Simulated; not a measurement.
# Pb4Mg4Sr2, r2SCANh: a self-consistent calculation at fixed positions

Program: an electronic-structure code (development build), plane waves with its own PAW datasets. The cell is a known structure type with other elements put in, then strained and with its atoms displaced. It was generated, and needn't be a real material.

## Input

Lengths are in Å, energies in eV and positions fractional. Keys for the starting density, mixing and convergence are left out.

```yaml
crystal:
  lattice:
    - [4.803011, 0.011051, -0.000571]
    - [0.011051, 4.774141, 0.006685]
    - [-0.001384, 0.016192, 11.594968]
  atoms:
    - { symbol: Pb, position: [0.018447, 0.507321, 0.854215] }
    - { symbol: Pb, position: [0.482172, 0.983233, 0.131712] }
    - { symbol: Mg, position: [0.99411, 0.018879, 0.99942] }
    - { symbol: Mg, position: [0.477844, 0.48629, 0.99754] }
    - { symbol: Mg, position: [0.014454, 0.49035, 0.638836] }
    - { symbol: Mg, position: [0.490452, 0.9939, 0.370914] }
    - { symbol: Sr, position: [0.981715, 0.501504, 0.25354] }
    - { symbol: Sr, position: [0.510389, 0.012768, 0.742957] }
    - { symbol: Pb, position: [0.984183, 0.007061, 0.499646] }
    - { symbol: Pb, position: [0.506212, 0.50436, 0.507037] }
kpoints:
  mp_grid: { grid: [3, 3, 1], shift: [0, 0, 0] }
magnetization:
  spin_polarized: false
scf:
  occupations: { method: fermi_dirac, width: 0.0334 }
hamiltonian:
  pseudopotentials: { kind: paw }
  xc: r2scanh
basis:
  ecutwfc: 500
```

## Result

The hybrid ran on the mesh above. Its free energy and density were then corrected to a 4×4×2 mesh, by adding the change that an r2SCAN run showed between the two meshes.

- Free energy: -62498.4978 eV per cell, -6249.8498 eV per atom (its zero depends on the PAW datasets)
- Valence electrons: 116
- k-points at the start of the run: 5
- Spin: not polarised

Electrons near each atom are the smooth valence density's integral over a sphere (radii in Å: Pb 1.40, Mg 1.40, Sr 1.40). The spheres may overlap, only waves up to 11 Å⁻¹ are summed, and the values aren't ionic charges.

| Atom | Electrons |
|---|---|
| Pb 1 | 12.35 |
| Pb 2 | 12.31 |
| Mg 3 | 8.93 |
| Mg 4 | 8.94 |
| Mg 5 | 9.17 |
| Mg 6 | 9.05 |
| Sr 7 | 7.98 |
| Sr 8 | 7.99 |
| Pb 9 | 12.22 |
| Pb 10 | 12.22 |

Long-wave Fourier components of the smooth valence density, as its integral over the cell times exp(-iG·r), in electrons:

| h k l | d, Å | Re | Im |
|---|---|---|---|
| 0 0 1 | 11.595 | -3.64 | 1.90 |
| 0 0 2 | 5.798 | 19.5 | -1.21 |
| 1 0 0 | 4.803 | -0.04 | -1.86 |
| 0 1 0 | 4.774 | -0.09 | -0.95 |
| 1 0 -1 | 4.438 | -0.69 | -17.4 |
| 1 0 1 | 4.437 | 0.58 | 11.4 |
| 0 1 1 | 4.419 | 1.74 | -16.0 |
| 0 1 -1 | 4.410 | -1.52 | 15.3 |
| 0 0 3 | 3.865 | -5.32 | -1.71 |
| 1 0 -2 | 3.699 | -2.28 | -4.14 |
| 1 0 2 | 3.698 | -2.60 | 4.00 |
| 0 1 2 | 3.690 | 2.37 | -4.25 |
| 0 1 -2 | 3.680 | 2.77 | 1.32 |
| 1 1 0 | 3.394 | -10.2 | 0.20 |

This state isn't known to be the ground state.
